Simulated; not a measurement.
# Tb2Ge2S8K2, a composed functional: a self-consistent calculation at fixed positions

Program: an electronic-structure code (development build), plane waves with its own PAW datasets. The cell is strained, with displaced atoms. It was generated, and needn't be a real material.

## Input

Lengths are in Å, energies in eV and positions fractional. Keys for the starting density, mixing and convergence are left out.

```yaml
crystal:
  lattice:
    - [6.481432, 0.037502, -0.120039]
    - [0.03851, 6.901601, 0.106408]
    - [-2.819941, 0.115894, 8.211037]
  atoms:
    - { symbol: Tb, position: [0.224699, 0.163649, 0.538999] }
    - { symbol: Tb, position: [0.754, 0.616861, 0.456508] }
    - { symbol: Ge, position: [0.238026, 0.601992, 0.331614] }
    - { symbol: Ge, position: [0.805447, 0.099395, 0.669576] }
    - { symbol: S, position: [0.005909, 0.869565, 0.282732] }
    - { symbol: S, position: [0.998409, 0.3974, 0.699545] }
    - { symbol: S, position: [0.976104, 0.857968, 0.715157] }
    - { symbol: S, position: [0.936505, 0.358748, 0.302318] }
    - { symbol: S, position: [0.596869, 0.086617, 0.851779] }
    - { symbol: S, position: [0.436192, 0.599555, 0.170737] }
    - { symbol: S, position: [0.566711, 0.03803, 0.407961] }
    - { symbol: S, position: [0.423807, 0.526769, 0.580334] }
    - { symbol: K, position: [0.247521, 0.103135, 0.06023] }
    - { symbol: K, position: [0.77022, 0.608405, 0.962525] }
kpoints:
  mp_grid: { grid: [3, 3, 3], shift: [0.5, 0.0, 0.0] }
magnetization:
  spin_polarized: false
scf:
  occupations: { method: fermi_dirac, width: 0.0742 }
  lower_state_search: "off"
hamiltonian:
  pseudopotentials: { kind: paw }
  xc: { exchange: slater, correlation: pbe }
basis:
  ecutwfc: 420
```

## Result

- Free energy: -37454.9174 eV per cell, -2675.3512 eV per atom (its zero depends on the PAW datasets)
- Energy extrapolated to zero smearing: -37454.2911 eV per cell
- Valence electrons: 132
- k-points at the start of the run: 14
- Spin: not polarised

Electrons near each atom are the smooth valence density's integral over a sphere (radii in Å: Tb 1.40, Ge 1.40, S 1.32, K 1.40). The spheres may overlap, only waves up to 11 Å⁻¹ are summed, and the values aren't ionic charges.

| Atom | Electrons |
|---|---|
| Tb 1 | 16.79 |
| Tb 2 | 16.91 |
| Ge 3 | 13.31 |
| Ge 4 | 13.48 |
| S 5 | 5.17 |
| S 6 | 5.24 |
| S 7 | 5.55 |
| S 8 | 5.23 |
| S 9 | 5.11 |
| S 10 | 5.28 |
| S 11 | 5.18 |
| S 12 | 5.36 |
| K 13 | 7.80 |
| K 14 | 7.81 |

Long-wave Fourier components of the smooth valence density, as its integral over the cell times exp(-iG·r), in electrons:

| h k l | d, Å | Re | Im |
|---|---|---|---|
| 0 0 1 | 8.154 | -40.2 | -2.29 |
| 0 1 0 | 6.899 | -3.91 | -2.09 |
| 1 0 0 | 6.090 | 11.0 | 2.69 |
| 1 0 -1 | 5.954 | 11.6 | -3.99 |
| 0 1 1 | 5.351 | 23.3 | 23.3 |
| 0 1 -1 | 5.186 | -13.2 | -15.6 |
| 1 1 0 | 4.615 | -11.0 | -7.22 |
| 1 -1 0 | 4.518 | 16.1 | -2.29 |
| 1 -1 -1 | 4.513 | -6.85 | -7.97 |
| 1 1 -1 | 4.502 | 9.29 | 2.45 |
| 1 0 1 | 4.233 | -21.8 | 5.12 |
| 1 0 -2 | 4.099 | -3.02 | 2.87 |
| 0 0 2 | 4.077 | 10.1 | 0.09 |
| 1 1 1 | 3.660 | 1.80 | 1.02 |

This state isn't known to be the ground state.
